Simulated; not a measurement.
# Cd2P2S6, r2SCAN: a self-consistent calculation at fixed positions

Program: an electronic-structure code (development build), plane waves with its own PAW datasets. The cell is a slab in vacuum. It was generated, and needn't be a real material.

## Input

Lengths are in Å, energies in eV and positions fractional. Keys for the starting density, mixing and convergence are left out.

```yaml
crystal:
  lattice:
    - [7.413319, 0.0, 0.0]
    - [2.592797, -5.649848, 0.0]
    - [0.0, 0.0, 21.26698896]
  atoms:
    - { symbol: Cd, position: [0.962866, 0.598663, 0.39968046] }
    - { symbol: Cd, position: [0.914808, 0.147862, 0.48795373] }
    - { symbol: P, position: [0.970877, 0.594319, 0.59693569] }
    - { symbol: P, position: [0.673116, 0.767122, 0.56461444] }
    - { symbol: S, position: [0.143991, 0.654851, 0.51707598] }
    - { symbol: S, position: [0.055006, 0.271121, 0.60031954] }
    - { symbol: S, position: [0.204212, 0.163908, 0.41881962] }
    - { symbol: S, position: [0.705802, 0.066246, 0.40174143] }
    - { symbol: S, position: [0.599877, 0.13042, 0.55659894] }
    - { symbol: S, position: [0.655047, 0.556921, 0.47359069] }
kpoints:
  mp_grid: { grid: [3, 3, 1], shift: [0.5, 0.0, 0.0] }
magnetization:
  spin_polarized: false
scf:
  occupations: { method: methfessel_paxton, width: 0.0105 }
  lower_state_search: "off"
hamiltonian:
  pseudopotentials: { kind: paw }
  xc: r2scan
efield:
  axis: 3
  dipole_correction: true
  amplitude: 0.287
basis:
  ecutwfc: 500
```

## Result

- Free energy: -23486.8828 eV per cell, -2348.6883 eV per atom (its zero depends on the PAW datasets)
- Energy extrapolated to zero smearing: -23486.8826 eV per cell
- Valence electrons: 86
- k-points at the start of the run: 5
- Spin: not polarised

Electrons near each atom are the smooth valence density's integral over a sphere (radii in Å: Cd 1.40, P 1.39, S 1.32). The spheres may overlap, only waves up to 11 Å⁻¹ are summed, and the values aren't ionic charges.

| Atom | Electrons |
|---|---|
| Cd 1 | 18.53 |
| Cd 2 | 18.69 |
| P 3 | 5.21 |
| P 4 | 4.66 |
| S 5 | 5.15 |
| S 6 | 5.57 |
| S 7 | 5.01 |
| S 8 | 5.00 |
| S 9 | 5.20 |
| S 10 | 5.16 |

Long-wave Fourier components of the smooth valence density, as its integral over the cell times exp(-iG·r), in electrons:

| h k l | d, Å | Re | Im |
|---|---|---|---|
| 0 0 1 | 21.267 | -76.2 | -9.65 |
| 0 0 2 | 10.633 | 51.1 | 15.5 |
| 0 0 3 | 7.089 | -21.6 | -15.4 |
| 1 0 0 | 6.738 | 36.2 | 19.1 |
| 1 0 1 | 6.423 | -28.5 | -25.2 |
| 1 0 -1 | 6.423 | -34.3 | -9.79 |
| 1 0 2 | 5.691 | 14.8 | 26.3 |
| 1 0 -2 | 5.691 | 23.8 | 0.28 |
| 0 1 0 | 5.650 | -3.87 | -7.04 |
| 1 1 0 | 5.639 | -9.47 | 1.61 |
| 0 1 1 | 5.460 | 4.88 | 10.9 |
| 0 1 -1 | 5.460 | -1.19 | 4.12 |
| 1 1 1 | 5.451 | 8.38 | 4.45 |
| 1 1 -1 | 5.451 | 1.09 | -5.12 |

This state isn't known to be the ground state.
